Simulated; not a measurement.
# Mg4Li4N4, a composed functional: a self-consistent calculation at fixed positions

Program: an electronic-structure code (development build), plane waves with its own PAW datasets. The cell is a crystal's, with a point defect. It was generated, and needn't be a real material.

## Input

Lengths are in Å, energies in eV and positions fractional. Keys for the starting density, mixing and convergence are left out.

```yaml
crystal:
  lattice:
    - [7.29504, -0.012038, -0.076983]
    - [-0.005897, 3.389811, -0.030551]
    - [-0.053923, -0.043682, 5.35445]
  atoms:
    - { symbol: Mg, position: [0.120809, 0.241773, 0.02857] }
    - { symbol: Mg, position: [0.363332, 0.744875, 0.51333] }
    - { symbol: Mg, position: [0.639382, 0.261778, 0.487103] }
    - { symbol: Mg, position: [0.847639, 0.757626, 0.964154] }
    - { symbol: Li, position: [0.081989, 0.26638, 0.501678] }
    - { symbol: Li, position: [0.425598, 0.730823, 0.016165] }
    - { symbol: Li, position: [0.611703, 0.252876, 0.976365] }
    - { symbol: "N", position: [0.919323, 0.734148, 0.473701] }
    - { symbol: "N", position: [0.389969, 0.242299, 0.270492] }
    - { symbol: "N", position: [0.132088, 0.762907, 0.764977] }
    - { symbol: Li, position: [0.875322, 0.246415, 0.221171] }
    - { symbol: "N", position: [0.620509, 0.74074, 0.716375] }
kpoints:
  mp_grid: { grid: [3, 5, 4], shift: [0.0, 0.5, 0.0] }
magnetization:
  spin_polarized: false
scf:
  occupations: { method: fermi_dirac, width: 0.0944 }
  lower_state_search: "off"
hamiltonian:
  pseudopotentials: { kind: paw }
  xc:
    exchange: { pbe: { weight: 1.0, kappa: 0.929, mu: 0.1815 } }
    correlation: pbesol
basis:
  ecutwfc: 420
```

## Result

- Free energy: -10032.0438 eV per cell, -836.0036 eV per atom (its zero depends on the PAW datasets)
- Energy extrapolated to zero smearing: -10032.0151 eV per cell
- Valence electrons: 72
- k-points at the start of the run: 31
- Spin: not polarised

Electrons near each atom are the smooth valence density's integral over a sphere (radii in Å: Mg 1.40, Li 1.40, N 1.02). The spheres may overlap, only waves up to 11 Å⁻¹ are summed, and the values aren't ionic charges.

| Atom | Electrons |
|---|---|
| Mg 1 | 9.30 |
| Mg 2 | 9.48 |
| Mg 3 | 9.47 |
| Mg 4 | 9.40 |
| Li 5 | 3.39 |
| Li 6 | 3.16 |
| Li 7 | 3.29 |
| N 8 | 4.48 |
| N 9 | 4.78 |
| N 10 | 4.67 |
| Li 11 | 3.63 |
| N 12 | 4.83 |

Long-wave Fourier components of the smooth valence density, as its integral over the cell times exp(-iG·r), in electrons:

| h k l | d, Å | Re | Im |
|---|---|---|---|
| 1 0 0 | 7.294 | 0.04 | 1.46 |
| 0 0 1 | 5.353 | -2.97 | 1.85 |
| 1 0 -1 | 4.359 | 15.7 | -0.61 |
| 1 0 1 | 4.274 | 10.9 | 1.03 |
| 2 0 0 | 3.647 | 0.75 | -1.09 |
| 0 1 0 | 3.389 | -0.60 | 3.41 |
| 1 -1 0 | 3.078 | 2.12 | -1.65 |
| 1 1 0 | 3.070 | -0.19 | 0.36 |
| 2 0 -1 | 3.043 | -10.7 | 0.04 |
| 2 0 1 | 2.985 | 8.16 | -3.53 |
| 0 1 -1 | 2.886 | 16.4 | -1.75 |
| 0 1 1 | 2.842 | -12.8 | -1.74 |
| 1 1 -1 | 2.691 | -14.8 | -2.92 |
| 0 0 2 | 2.676 | 23.2 | 1.16 |

This state isn't known to be the ground state.
